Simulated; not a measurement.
# Ti10Rh2Sb4, PBE: a self-consistent calculation at fixed positions

Program: an electronic-structure code (development build), plane waves with its own PAW datasets. The cell is strained, with displaced atoms. It was generated, and needn't be a real material.

## Input

Lengths are in Å, energies in eV and positions fractional. Keys for the starting density, mixing and convergence are left out.

```yaml
crystal:
  lattice:
    - [-0.024546, 0.012881, 5.328418]
    - [5.24993, -5.202032, 2.627282]
    - [5.30139, 5.228945, -2.675719]
  atoms:
    - { symbol: Ti, position: [0.211676, 0.864216, 0.2747] }
    - { symbol: Ti, position: [0.078356, 0.702773, 0.850339] }
    - { symbol: Ti, position: [0.769785, 0.133002, 0.703513] }
    - { symbol: Ti, position: [0.934475, 0.267488, 0.152675] }
    - { symbol: Ti, position: [0.301129, 0.27903, 0.854988] }
    - { symbol: Ti, position: [0.399354, 0.868861, 0.706815] }
    - { symbol: Ti, position: [0.713063, 0.727374, 0.141427] }
    - { symbol: Ti, position: [0.556415, 0.14772, 0.28118] }
    - { symbol: Ti, position: [0.738793, 0.508336, 0.484474] }
    - { symbol: Ti, position: [0.227959, 0.493041, 0.522623] }
    - { symbol: Rh, position: [0.254886, 0.999727, 0.007353] }
    - { symbol: Rh, position: [0.739627, 0.995396, 0.9939] }
    - { symbol: Sb, position: [0.688385, 0.487667, 0.824996] }
    - { symbol: Sb, position: [0.166681, 0.19098, 0.510361] }
    - { symbol: Sb, position: [0.336968, 0.495651, 0.172445] }
    - { symbol: Sb, position: [0.847834, 0.849378, 0.49495] }
kpoints:
  mp_grid: { grid: [4, 3, 3], shift: [0.5, 0.5, 0.5] }
magnetization:
  spin_polarized: false
scf:
  occupations: { method: fermi_dirac }
  lower_state_search: "off"
hamiltonian:
  pseudopotentials: { kind: paw }
  xc: pbe
basis:
  ecutwfc: 420
```

## Result

- Free energy: -63747.8307 eV per cell, -3984.2394 eV per atom (its zero depends on the PAW datasets)
- Energy extrapolated to zero smearing: -63747.4744 eV per cell
- Valence electrons: 214
- k-points at the start of the run: 18
- Spin: not polarised

Electrons near each atom are the smooth valence density's integral over a sphere (radii in Å: Ti 1.40, Rh 1.40, Sb 1.40). The spheres may overlap, only waves up to 11 Å⁻¹ are summed, and the values aren't ionic charges.

| Atom | Electrons |
|---|---|
| Ti 1 | 10.84 |
| Ti 2 | 10.77 |
| Ti 3 | 10.88 |
| Ti 4 | 10.85 |
| Ti 5 | 10.90 |
| Ti 6 | 10.80 |
| Ti 7 | 10.85 |
| Ti 8 | 10.92 |
| Ti 9 | 11.01 |
| Ti 10 | 11.10 |
| Rh 11 | 16.49 |
| Rh 12 | 16.48 |
| Sb 13 | 13.31 |
| Sb 14 | 13.50 |
| Sb 15 | 13.36 |
| Sb 16 | 13.41 |

Long-wave Fourier components of the smooth valence density, as its integral over the cell times exp(-iG·r), in electrons:

| h k l | d, Å | Re | Im |
|---|---|---|---|
| 0 0 1 | 7.442 | 11.5 | 0.44 |
| 0 1 0 | 7.403 | 15.9 | -3.44 |
| 0 1 1 | 5.275 | 16.7 | 0.19 |
| 0 1 -1 | 5.222 | 14.8 | 3.72 |
| 1 0 -1 | 4.774 | -4.78 | -1.00 |
| 1 0 0 | 4.756 | 0.19 | -2.31 |
| 1 1 0 | 4.739 | -3.45 | 3.65 |
| 1 1 -1 | 4.737 | 2.37 | -0.12 |
| 0 0 2 | 3.721 | 10.4 | -5.09 |
| 0 2 0 | 3.702 | 15.1 | 3.67 |
| 1 0 -2 | 3.543 | 18.5 | 1.67 |
| 1 -1 -1 | 3.543 | -13.4 | 2.89 |
| 1 -1 0 | 3.527 | 9.27 | -1.94 |
| 1 1 1 | 3.522 | 7.05 | -1.68 |

This state isn't known to be the ground state.
